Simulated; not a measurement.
# Br2Si5S4P, PBE +U: a self-consistent calculation at fixed positions

Program: an electronic-structure code (development build), plane waves with its own PAW datasets. The cell is a known structure type with other elements put in, at an estimated volume. It was generated, and needn't be a real material.

## Input

Lengths are in Å, energies in eV and positions fractional. Keys for the starting density, mixing and convergence are left out.

```yaml
crystal:
  lattice:
    - [-7.361021, 0.0, 0.0]
    - [0.0, 0.0, 6.217474]
    - [0.0, 5.53542, 3.108737]
  atoms:
    - { symbol: Br, position: [0.5, 0.29, 0.6536] }
    - { symbol: Br, position: [0.5, 0.9436, 0.3464] }
    - { symbol: Si, position: [0.7792, 0.68167, 0.38202] }
    - { symbol: Si, position: [0.2208, 0.06369, 0.61798] }
    - { symbol: Si, position: [0.2208, 0.68167, 0.38202] }
    - { symbol: Si, position: [0.7792, 0.06369, 0.61798] }
    - { symbol: S, position: [0.0, 0.11184, 0.29612] }
    - { symbol: S, position: [0.0, 0.40796, 0.70388] }
    - { symbol: Si, position: [0.5, 0.40207, 0.0] }
    - { symbol: S, position: [0.7723, 0.6499, 0.0] }
    - { symbol: S, position: [0.2277, 0.6499, 0.0] }
    - { symbol: P, position: [0.0, 0.4602, 0.0] }
kpoints:
  mp_grid: { grid: [3, 4, 3], shift: [0.5, 0.5, 0.0] }
magnetization:
  spin_polarized: false
scf:
  occupations: { method: gaussian, width: 0.058 }
  lower_state_search: "off"
hamiltonian:
  pseudopotentials: { kind: paw }
  xc: pbe
  hubbard:
    projectors: all-electron-ortho-atomic
    sites: [{ species: Br, l: p, u_eff: 4.17 }]
basis:
  ecutwfc: 420
```

## Result

- Free energy: -13097.7057 eV per cell, -1091.4755 eV per atom (its zero depends on the PAW datasets)
- Energy extrapolated to zero smearing: -13097.7006 eV per cell
- Valence electrons: 63
- k-points at the start of the run: 12
- Spin: not polarised

Electrons near each atom are the smooth valence density's integral over a sphere (radii in Å: Br 1.40, Si 1.40, S 1.32, P 1.39). The spheres may overlap, only waves up to 11 Å⁻¹ are summed, and the values aren't ionic charges.

| Atom | Electrons |
|---|---|
| Br 1 | 6.26 |
| Br 2 | 6.25 |
| Si 3 | 2.92 |
| Si 4 | 2.92 |
| Si 5 | 2.92 |
| Si 6 | 2.92 |
| S 7 | 5.48 |
| S 8 | 5.47 |
| Si 9 | 2.89 |
| S 10 | 5.51 |
| S 11 | 5.51 |
| P 12 | 5.60 |

Eigenvalues of the Hubbard occupation matrices (for one spin):

- Br 1 4p: 0.83 0.84 0.91
- Br 2 4p: 0.83 0.83 0.91

Long-wave Fourier components of the smooth valence density, as its integral over the cell times exp(-iG·r), in electrons:

| h k l | d, Å | Re | Im |
|---|---|---|---|
| 1 0 0 | 7.361 | 3.19 | 0.00 |
| 0 0 1 | 5.535 | -1.18 | 0.01 |
| 0 1 0 | 5.421 | -5.00 | -1.04 |
| 0 1 1 | 5.421 | -5.01 | -1.05 |
| 1 0 1 | 4.424 | 3.89 | 0.01 |
| 1 0 -1 | 4.424 | 3.89 | -0.01 |
| 1 1 0 | 4.365 | -4.86 | -0.17 |
| 1 1 1 | 4.365 | -4.87 | -0.17 |
| 1 -1 0 | 4.365 | -4.86 | 0.17 |
| 1 -1 -1 | 4.365 | -4.87 | 0.17 |
| 2 0 0 | 3.680 | 6.10 | 0.00 |
| 0 1 2 | 3.173 | -13.3 | 10.0 |
| 0 1 -1 | 3.173 | -13.3 | 10.0 |
| 0 2 1 | 3.109 | -4.61 | -4.38 |

This state isn't known to be the ground state.
